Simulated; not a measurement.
# Mg2Mn4O8, a composed functional: a self-consistent calculation at fixed positions

Program: an electronic-structure code (development build), plane waves with its own PAW datasets. The cell is a known structure type with other elements put in, then strained and with its atoms displaced. It was generated, and needn't be a real material.

## Input

Lengths are in Å, energies in eV and positions fractional. Keys for the starting density, mixing and convergence are left out.

```yaml
crystal:
  lattice:
    - [-0.005704, 4.316894, 4.3201]
    - [4.302496, -0.004827, 4.319222]
    - [4.30072, 4.31424, -0.003051]
  atoms:
    - { symbol: Mg, position: [0.014048, 0.036389, 0.977511] }
    - { symbol: Mg, position: [0.262463, 0.271911, 0.221128] }
    - { symbol: Mn, position: [0.622785, 0.63155, 0.603871] }
    - { symbol: Mn, position: [0.114218, 0.631446, 0.611328] }
    - { symbol: Mn, position: [0.616412, 0.665575, 0.11796] }
    - { symbol: Mn, position: [0.588056, 0.172663, 0.604552] }
    - { symbol: O, position: [0.37281, 0.39511, 0.351948] }
    - { symbol: O, position: [0.362173, 0.867494, 0.903122] }
    - { symbol: O, position: [0.388958, 0.372728, 0.872349] }
    - { symbol: O, position: [0.887553, 0.370553, 0.859704] }
    - { symbol: O, position: [0.892644, 0.378518, 0.375777] }
    - { symbol: O, position: [0.88282, 0.893247, 0.859505] }
    - { symbol: O, position: [0.34387, 0.876976, 0.413342] }
    - { symbol: O, position: [0.870416, 0.867708, 0.373539] }
kpoints:
  mp_grid: { grid: [4, 4, 4], shift: [0.0, 0.0, 0.5] }
magnetization:
  spin_polarized: false
scf:
  occupations: { method: fermi_dirac, width: 0.0271 }
  lower_state_search: "off"
hamiltonian:
  pseudopotentials: { kind: paw }
  xc: { exchange: r2scan, correlation: pbe }
basis:
  ecutwfc: 500
```

## Result

- Free energy: -24011.6376 eV per cell, -1715.1170 eV per atom (its zero depends on the PAW datasets)
- Energy extrapolated to zero smearing: -24011.6038 eV per cell
- Valence electrons: 128
- k-points at the start of the run: 32
- Spin: not polarised

Electrons near each atom are the smooth valence density's integral over a sphere (radii in Å: Mg 1.40, Mn 1.40, O 0.95). The spheres may overlap, only waves up to 11 Å⁻¹ are summed, and the values aren't ionic charges.

| Atom | Electrons |
|---|---|
| Mg 1 | 11.00 |
| Mg 2 | 10.74 |
| Mn 3 | 14.34 |
| Mn 4 | 14.34 |
| Mn 5 | 14.17 |
| Mn 6 | 14.23 |
| O 7 | 5.70 |
| O 8 | 5.69 |
| O 9 | 5.72 |
| O 10 | 5.72 |
| O 11 | 5.64 |
| O 12 | 5.61 |
| O 13 | 5.65 |
| O 14 | 5.64 |

Long-wave Fourier components of the smooth valence density, as its integral over the cell times exp(-iG·r), in electrons:

| h k l | d, Å | Re | Im |
|---|---|---|---|
| 1 0 0 | 4.986 | -10.3 | 4.98 |
| 0 1 0 | 4.984 | -10.9 | 8.38 |
| 0 0 1 | 4.981 | -11.0 | 8.53 |
| 1 1 1 | 4.977 | -8.24 | -8.42 |
| 1 1 0 | 4.321 | -0.32 | -0.54 |
| 1 0 1 | 4.318 | 0.81 | 0.31 |
| 0 1 1 | 4.304 | 6.90 | -1.24 |
| 0 1 -1 | 3.055 | 14.3 | -2.72 |
| 2 1 1 | 3.054 | 13.9 | -2.22 |
| 1 -1 0 | 3.051 | 15.3 | -1.03 |
| 1 0 -1 | 3.051 | 13.4 | -3.99 |
| 1 2 1 | 3.048 | 13.1 | -4.79 |
| 1 1 2 | 3.046 | 13.9 | -0.04 |
| 2 1 0 | 2.605 | 19.9 | 12.1 |

This state isn't known to be the ground state.
